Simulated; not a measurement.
# SHf, r2SCAN: a self-consistent calculation at fixed positions

Program: an electronic-structure code (development build), plane waves with its own PAW datasets. The cell is a known structure type with other elements put in, at an estimated volume, with no exact symmetry. It was generated, and needn't be a real material.

## Input

Lengths are in Å, energies in eV and positions fractional. Keys for the starting density, mixing and convergence are left out.

```yaml
crystal:
  lattice:
    - [-0.00718036, 2.68667922, 2.6877227]
    - [2.68926624, 0.00195086, 2.67859048]
    - [2.70740163, 2.6956834, -0.01618554]
  atoms:
    - { symbol: S, position: [0.999627, 0.022348, 0.003508] }
    - { symbol: Hf, position: [0.495389, 0.517554, 0.452054] }
kpoints:
  mp_grid: { grid: [6, 6, 6], shift: [0.5, 0.0, 0.5] }
magnetization:
  spin_polarized: false
scf:
  occupations: { method: fermi_dirac, width: 0.0923 }
  lower_state_search: "off"
hamiltonian:
  pseudopotentials: { kind: paw }
  xc: r2scan
basis:
  ecutwfc: 500
```

## Result

- Free energy: -16641.0682 eV per cell, -8320.5341 eV per atom (its zero depends on the PAW datasets)
- Energy extrapolated to zero smearing: -16641.0463 eV per cell
- Valence electrons: 32
- k-points at the start of the run: 108
- Spin: not polarised

Electrons near each atom are the smooth valence density's integral over a sphere (radii in Å: S 1.32, Hf 1.40). The spheres may overlap, only waves up to 11 Å⁻¹ are summed, and the values aren't ionic charges.

| Atom | Electrons |
|---|---|
| S 1 | 5.59 |
| Hf 2 | 23.92 |

Long-wave Fourier components of the smooth valence density, as the integral over the cell of the density times exp(-iG·r), in electrons:

| h k l | d, Å | Re | Im |
|---|---|---|---|
| 0 0 1 | 3.128 | -14.2 | -5.41 |
| 1 0 0 | 3.114 | -15.0 | -0.52 |
| 1 1 1 | 3.103 | -14.6 | -4.38 |
| 0 1 0 | 3.100 | -14.9 | 1.56 |
| 0 1 1 | 2.702 | 17.9 | 2.73 |
| 1 1 0 | 2.691 | 18.1 | -1.59 |
| 1 0 1 | 2.690 | 17.3 | 5.18 |
| 1 0 -1 | 1.916 | 11.7 | -3.07 |
| 1 1 2 | 1.910 | 10.6 | 5.58 |
| 0 1 -1 | 1.905 | 11.1 | -4.64 |
| 1 -1 0 | 1.903 | 11.9 | 1.67 |
| 2 1 1 | 1.900 | 11.7 | 2.70 |
| 1 2 1 | 1.898 | 11.9 | 1.05 |
| 0 1 2 | 1.634 | -7.99 | -4.33 |

This state isn't known to be the ground state.
